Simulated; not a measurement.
# Si2DyAu2, PBE: a self-consistent calculation at fixed positions

Program: an electronic-structure code (development build), plane waves with its own PAW datasets. The cell is strained, with displaced atoms. It was generated, and needn't be a real material.

## Input

Lengths are in Å, energies in eV and positions fractional. Keys for the starting density, mixing and convergence are left out.

```yaml
crystal:
  lattice:
    - [-0.058359, 4.255303, -0.078137]
    - [4.237622, -0.058359, -0.04294]
    - [2.141296, 2.192485, -5.148265]
  atoms:
    - { symbol: Si, position: [0.408314, 0.408443, 0.208067] }
    - { symbol: Si, position: [0.590701, 0.613712, 0.800974] }
    - { symbol: Dy, position: [0.01526, 0.002614, 0.999408] }
    - { symbol: Au, position: [0.729246, 0.260369, 0.500852] }
    - { symbol: Au, position: [0.23766, 0.728595, 0.504075] }
kpoints:
  mp_grid: { grid: [5, 5, 4], shift: [0.0, 0.0, 0.5] }
magnetization:
  spin_polarized: false
scf:
  occupations: { method: fermi_dirac }
  lower_state_search: "off"
hamiltonian:
  pseudopotentials: { kind: paw }
  xc: pbe
basis:
  ecutwfc: 420
```

## Result

- Free energy: -38174.5374 eV per cell, -7634.9075 eV per atom (its zero depends on the PAW datasets)
- Energy extrapolated to zero smearing: -38174.1416 eV per cell
- Valence electrons: 66
- k-points at the start of the run: 50
- Spin: not polarised

Electrons near each atom are the smooth valence density's integral over a sphere (radii in Å: Si 1.40, Dy 1.40, Au 1.40). The spheres may overlap, only waves up to 11 Å⁻¹ are summed, and the values aren't ionic charges.

| Atom | Electrons |
|---|---|
| Si 1 | 3.75 |
| Si 2 | 3.73 |
| Dy 3 | 17.88 |
| Au 4 | 18.00 |
| Au 5 | 18.00 |

Long-wave Fourier components of the smooth valence density, as its integral over the cell times exp(-iG·r), in electrons:

| h k l | d, Å | Re | Im |
|---|---|---|---|
| 0 0 1 | 5.084 | -13.6 | 0.51 |
| 1 0 1 | 3.976 | 13.0 | -1.22 |
| 0 1 1 | 3.940 | 14.3 | 0.17 |
| 0 1 0 | 3.881 | 8.96 | -0.12 |
| 1 0 0 | 3.872 | 10.8 | -1.51 |
| 1 -1 0 | 3.044 | -8.49 | -2.49 |
| 1 1 1 | 2.960 | -8.43 | -4.43 |
| 1 0 2 | 2.700 | 11.2 | -1.13 |
| 0 1 2 | 2.674 | 10.3 | -0.15 |
| 1 -1 1 | 2.625 | 32.0 | 0.24 |
| 0 1 -1 | 2.620 | 14.0 | -0.13 |
| 1 1 2 | 2.604 | 31.8 | 0.97 |
| 1 0 -1 | 2.604 | 11.8 | -1.08 |
| 1 -1 -1 | 2.598 | 31.8 | 0.81 |

This state isn't known to be the ground state.
